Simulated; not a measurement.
# Mg2W2O8, PBE: a self-consistent calculation at fixed positions

Program: an electronic-structure code (development build), plane waves with its own PAW datasets. The cell is a slab in vacuum. It was generated, and needn't be a real material.

## Input

Lengths are in Å, energies in eV and positions fractional. Keys for the starting density, mixing and convergence are left out.

```yaml
crystal:
  lattice:
    - [4.7728, 0.0, 0.0]
    - [-0.205361, -5.076109, 0.0]
    - [0.0, 0.0, 12.919264]
  atoms:
    - { symbol: Mg, position: [0.544472, 0.21465, 0.230339] }
    - { symbol: Mg, position: [0.506826, 0.727827, 0.084093] }
    - { symbol: W, position: [0.004232, 0.237204, 0.013568] }
    - { symbol: W, position: [0.037248, 0.691548, 0.292575] }
    - { symbol: O, position: [0.279371, 0.847704, 0.419064] }
    - { symbol: O, position: [0.822886, 0.476859, 0.420089] }
    - { symbol: O, position: [0.798905, 0.001905, 0.331081] }
    - { symbol: O, position: [0.278288, 0.375558, 0.321168] }
    - { symbol: O, position: [0.257951, 0.370315, 0.104034] }
    - { symbol: O, position: [0.747308, 0.083526, 0.099178] }
    - { symbol: O, position: [0.76583, 0.564707, 0.213664] }
    - { symbol: O, position: [0.267334, 0.847492, 0.206497] }
kpoints:
  mp_grid: { grid: [4, 4, 1], shift: [0.5, 0.5, 0.0] }
magnetization:
  spin_polarized: false
scf:
  occupations: { method: fermi_dirac }
  lower_state_search: "off"
hamiltonian:
  pseudopotentials: { kind: paw }
  xc: pbe
basis:
  ecutwfc: 420
```

## Result

- Free energy: -29146.7050 eV per cell, -2428.8921 eV per atom (its zero depends on the PAW datasets)
- Energy extrapolated to zero smearing: -29146.4660 eV per cell
- Valence electrons: 96
- k-points at the start of the run: 8
- Spin: not polarised

Electrons near each atom are the smooth valence density's integral over a sphere (radii in Å: Mg 1.40, W 1.40, O 0.95). The spheres may overlap, only waves up to 11 Å⁻¹ are summed, and the values aren't ionic charges.

| Atom | Electrons |
|---|---|
| Mg 1 | 9.54 |
| Mg 2 | 9.04 |
| W 3 | 12.84 |
| W 4 | 13.50 |
| O 5 | 5.26 |
| O 6 | 5.23 |
| O 7 | 5.48 |
| O 8 | 5.53 |
| O 9 | 5.72 |
| O 10 | 5.75 |
| O 11 | 5.86 |
| O 12 | 5.88 |

Long-wave Fourier components of the smooth valence density, as its integral over the cell times exp(-iG·r), in electrons:

| h k l | d, Å | Re | Im |
|---|---|---|---|
| 0 0 1 | 12.919 | 15.6 | -63.3 |
| 0 0 2 | 6.460 | -9.85 | -3.63 |
| 0 1 0 | 5.076 | -3.78 | -0.96 |
| 1 0 0 | 4.769 | 5.72 | -0.63 |
| 0 1 1 | 4.724 | 7.45 | -8.20 |
| 0 1 -1 | 4.724 | -2.43 | -14.9 |
| 1 0 1 | 4.474 | -2.70 | 1.79 |
| 1 0 -1 | 4.474 | -1.86 | 0.14 |
| 0 0 3 | 4.306 | 12.3 | -7.37 |
| 0 1 2 | 3.991 | -1.98 | -10.1 |
| 0 1 -2 | 3.991 | 6.07 | -6.68 |
| 1 0 2 | 3.837 | 6.93 | 13.5 |
| 1 0 -2 | 3.837 | 3.83 | -13.2 |
| 1 -1 0 | 3.548 | -9.33 | 3.69 |

This state isn't known to be the ground state.
